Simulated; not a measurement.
# Ag2F6Rb2, HSE06: a self-consistent calculation at fixed positions

Program: an electronic-structure code (development build), plane waves with its own PAW datasets. The cell matches entry 1509323 of the Crystallography Open Database, at 0.990 times its volume per atom.

## Input

Lengths are in Å, energies in eV and positions fractional. Keys for the starting density, mixing and convergence are left out.

```yaml
crystal:
  lattice:
    - [-3.156802, 3.156802, 4.205747]
    - [3.156802, -3.156802, 4.205747]
    - [3.156802, 3.156802, -4.205747]
  atoms:
    - { symbol: Ag, position: [0.5, 0.0, 0.5] }
    - { symbol: Ag, position: [0.0, 0.5, 0.5] }
    - { symbol: F, position: [0.75, 0.25, 0.5] }
    - { symbol: F, position: [0.25, 0.75, 0.5] }
    - { symbol: Rb, position: [0.25, 0.25, 0.0] }
    - { symbol: Rb, position: [0.75, 0.75, 0.0] }
    - { symbol: F, position: [0.73, 0.23, 0.96] }
    - { symbol: F, position: [0.23, 0.27, 0.5] }
    - { symbol: F, position: [0.27, 0.77, 0.04] }
    - { symbol: F, position: [0.77, 0.73, 0.5] }
kpoints:
  mp_grid: { grid: [2, 2, 3], shift: [0, 0, 0] }
magnetization:
  spin_polarized: false
scf:
  occupations: { method: methfessel_paxton, width: 0.1396 }
hamiltonian:
  pseudopotentials: { kind: paw }
  xc: hse06
basis:
  ecutwfc: 420
```

## Result

The hybrid ran on the mesh above. Its free energy and density were then corrected to a 4×4×4 mesh, by adding the change that a PBE run showed between the two meshes.

- Free energy: -26576.9541 eV per cell, -2657.6954 eV per atom (its zero depends on the PAW datasets)
- Valence electrons: 98
- k-points at the start of the run: 6
- Spin: not polarised

Electrons near each atom are the smooth valence density's integral over a sphere (radii in Å: Ag 1.40, F 0.96, Rb 1.40). The spheres may overlap, only waves up to 11 Å⁻¹ are summed, and the values aren't ionic charges.

| Atom | Electrons |
|---|---|
| Ag 1 | 18.10 |
| Ag 2 | 18.11 |
| F 3 | 6.72 |
| F 4 | 6.72 |
| Rb 5 | 7.45 |
| Rb 6 | 7.45 |
| F 7 | 6.71 |
| F 8 | 6.71 |
| F 9 | 6.71 |
| F 10 | 6.71 |

Long-wave Fourier components of the smooth valence density, as its integral over the cell times exp(-iG·r), in electrons:

| h k l | d, Å | Re | Im |
|---|---|---|---|
| 0 0 1 | 4.464 | -31.8 | 0.00 |
| 1 -1 0 | 4.464 | -31.8 | 0.00 |
| 1 1 -1 | 4.206 | 31.1 | 0.00 |
| 1 -1 1 | 3.157 | 24.2 | 0.00 |
| 1 -1 -1 | 3.157 | 24.2 | 0.00 |
| 0 2 -1 | 3.061 | -23.2 | 0.00 |
| 2 0 -1 | 3.061 | -23.2 | 0.00 |
| 1 1 0 | 3.061 | -23.2 | 0.00 |
| 1 1 -2 | 3.061 | -23.2 | 0.00 |
| 0 1 -2 | 2.677 | -5.01 | 0.00 |
| 1 0 1 | 2.677 | -5.02 | 0.00 |
| 1 0 -2 | 2.677 | 5.01 | 0.00 |
| 1 -2 0 | 2.677 | -5.00 | 0.00 |
| 1 -2 1 | 2.677 | 5.00 | 0.00 |

This state isn't known to be the ground state.
